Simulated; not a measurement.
# Au4Zn2S8, PBE: a self-consistent calculation at fixed positions

Program: an electronic-structure code (development build), plane waves with its own PAW datasets. The cell is a known structure type with other elements put in, then strained and with its atoms displaced. It was generated, and needn't be a real material.

## Input

Lengths are in Å, energies in eV and positions fractional. Keys for the starting density, mixing and convergence are left out.

```yaml
crystal:
  lattice:
    - [-0.00359, 5.021468, 4.992356]
    - [5.039915, -0.011087, 4.999853]
    - [5.016144, 5.005194, 0.012684]
  atoms:
    - { symbol: Au, position: [0.005115, 0.998402, 0.993362] }
    - { symbol: Au, position: [0.504681, 0.99493, 0.000137] }
    - { symbol: Au, position: [0.007117, 0.005423, 0.493057] }
    - { symbol: Au, position: [0.991408, 0.496397, 0.00527] }
    - { symbol: Zn, position: [0.381753, 0.374142, 0.372444] }
    - { symbol: Zn, position: [0.623838, 0.624035, 0.626025] }
    - { symbol: S, position: [0.234691, 0.22883, 0.236132] }
    - { symbol: S, position: [0.205825, 0.769208, 0.762381] }
    - { symbol: S, position: [0.235093, 0.226259, 0.802067] }
    - { symbol: S, position: [0.765899, 0.19518, 0.765798] }
    - { symbol: S, position: [0.799508, 0.235239, 0.238308] }
    - { symbol: S, position: [0.764747, 0.762618, 0.767312] }
    - { symbol: S, position: [0.228962, 0.796532, 0.23585] }
    - { symbol: S, position: [0.7604, 0.765883, 0.203407] }
kpoints:
  mp_grid: { grid: [3, 3, 3], shift: [0.5, 0.5, 0.5] }
magnetization:
  spin_polarized: false
scf:
  occupations: { method: fermi_dirac }
  lower_state_search: "off"
hamiltonian:
  pseudopotentials: { kind: paw }
  xc: pbe
basis:
  ecutwfc: 420
```

## Result

- Free energy: -66447.0422 eV per cell, -4746.2173 eV per atom (its zero depends on the PAW datasets)
- Energy extrapolated to zero smearing: -66446.8925 eV per cell
- Valence electrons: 148
- k-points at the start of the run: 14
- Spin: not polarised

Electrons near each atom are the smooth valence density's integral over a sphere (radii in Å: Au 1.40, Zn 1.40, S 1.32). The spheres may overlap, only waves up to 11 Å⁻¹ are summed, and the values aren't ionic charges.

| Atom | Electrons |
|---|---|
| Au 1 | 18.38 |
| Au 2 | 18.41 |
| Au 3 | 18.43 |
| Au 4 | 18.36 |
| Zn 5 | 11.20 |
| Zn 6 | 11.22 |
| S 7 | 5.64 |
| S 8 | 5.57 |
| S 9 | 5.60 |
| S 10 | 5.62 |
| S 11 | 5.63 |
| S 12 | 5.58 |
| S 13 | 5.58 |
| S 14 | 5.59 |

Long-wave Fourier components of the smooth valence density, as its integral over the cell times exp(-iG·r), in electrons:

| h k l | d, Å | Re | Im |
|---|---|---|---|
| 0 1 0 | 5.804 | 23.9 | -0.20 |
| 1 0 0 | 5.793 | 22.8 | 0.36 |
| 1 1 1 | 5.787 | -23.8 | -0.03 |
| 0 0 1 | 5.768 | 23.3 | -0.72 |
| 0 1 1 | 5.030 | -0.34 | 1.55 |
| 1 0 1 | 5.019 | 0.19 | 0.76 |
| 1 1 0 | 4.990 | 0.49 | -3.30 |
| 1 -1 0 | 3.562 | 19.4 | -0.89 |
| 1 2 1 | 3.550 | -19.3 | 2.42 |
| 1 1 2 | 3.543 | -19.2 | 0.90 |
| 2 1 1 | 3.540 | -19.1 | -1.08 |
| 0 1 -1 | 3.537 | 19.4 | 0.05 |
| 1 0 -1 | 3.535 | 19.1 | 1.42 |
| 0 2 1 | 3.038 | 34.9 | 2.18 |

This state isn't known to be the ground state.
